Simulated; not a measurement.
# Li4Fe2Si2P8, a composed functional: a self-consistent calculation at fixed positions

Program: an electronic-structure code (development build), plane waves with its own PAW datasets. The cell is a known structure type with other elements put in, at an estimated volume. It was generated, and needn't be a real material.

## Input

Lengths are in Å, energies in eV and positions fractional. Keys for the starting density, mixing and convergence are left out.

```yaml
crystal:
  lattice:
    - [7.21461, 0.0, 0.0]
    - [0.0, 6.150137, 0.0]
    - [0.0, 0.0, 5.714243]
  atoms:
    - { symbol: Li, position: [0.24615, 0.33081, 0.00692] }
    - { symbol: Li, position: [0.25385, 0.66919, 0.50692] }
    - { symbol: Li, position: [0.75385, 0.33081, 0.00692] }
    - { symbol: Li, position: [0.74615, 0.66919, 0.50692] }
    - { symbol: Fe, position: [0.5, 0.82806, 0.99801] }
    - { symbol: Fe, position: [0.0, 0.17194, 0.49801] }
    - { symbol: Si, position: [0.0, 0.83175, 0.00943] }
    - { symbol: Si, position: [0.5, 0.16825, 0.50943] }
    - { symbol: P, position: [0.21837, 0.68523, 0.89528] }
    - { symbol: P, position: [0.28163, 0.31477, 0.39528] }
    - { symbol: P, position: [0.78163, 0.68523, 0.89528] }
    - { symbol: P, position: [0.71837, 0.31477, 0.39528] }
    - { symbol: P, position: [0.0, 0.12537, 0.92156] }
    - { symbol: P, position: [0.5, 0.87463, 0.42156] }
    - { symbol: P, position: [0.5, 0.17326, 0.84733] }
    - { symbol: P, position: [0.0, 0.82674, 0.34733] }
kpoints:
  mp_grid: { grid: [3, 3, 3], shift: [0.0, 0.5, 0.0] }
magnetization:
  spin_polarized: false
scf:
  occupations: { method: fermi_dirac, width: 0.0103 }
  lower_state_search: "off"
hamiltonian:
  pseudopotentials: { kind: paw }
  xc: { exchange: { b88: 0.54, pbe: 0.46 }, correlation: lyp }
basis:
  ecutwfc: 420
```

## Result

- Free energy: -17122.3953 eV per cell, -1070.1497 eV per atom (its zero depends on the PAW datasets)
- Energy extrapolated to zero smearing: -17122.3932 eV per cell
- Valence electrons: 92
- k-points at the start of the run: 8
- Spin: not polarised

Electrons near each atom are the smooth valence density's integral over a sphere (radii in Å: Li 1.40, Fe 1.40, Si 1.40, P 1.39). The spheres may overlap, only waves up to 11 Å⁻¹ are summed, and the values aren't ionic charges.

| Atom | Electrons |
|---|---|
| Li 1 | 3.45 |
| Li 2 | 3.45 |
| Li 3 | 3.45 |
| Li 4 | 3.45 |
| Fe 5 | 15.72 |
| Fe 6 | 15.72 |
| Si 7 | 5.51 |
| Si 8 | 5.51 |
| P 9 | 4.92 |
| P 10 | 4.92 |
| P 11 | 4.92 |
| P 12 | 4.92 |
| P 13 | 4.90 |
| P 14 | 4.90 |
| P 15 | 4.89 |
| P 16 | 4.89 |

Long-wave Fourier components of the smooth valence density, as its integral over the cell times exp(-iG·r), in electrons:

| h k l | d, Å | Re | Im |
|---|---|---|---|
| 0 1 0 | 6.150 | 14.7 | 0.00 |
| 1 1 0 | 4.680 | 0.00 | -16.6 |
| 1 -1 0 | 4.680 | 0.00 | 16.6 |
| 1 0 1 | 4.479 | -18.3 | -1.25 |
| 1 0 -1 | 4.479 | -18.3 | 1.25 |
| 0 1 1 | 4.186 | -0.79 | 21.1 |
| 0 1 -1 | 4.186 | 0.79 | 21.1 |
| 1 1 1 | 3.621 | -9.03 | -0.95 |
| 1 1 -1 | 3.621 | -9.03 | 0.95 |
| 1 -1 1 | 3.621 | -9.03 | -0.95 |
| 1 -1 -1 | 3.621 | -9.03 | 0.95 |
| 2 0 0 | 3.607 | 20.7 | 0.00 |
| 2 1 0 | 3.112 | 23.7 | 0.00 |
| 2 -1 0 | 3.112 | 23.7 | 0.00 |

This state isn't known to be the ground state.
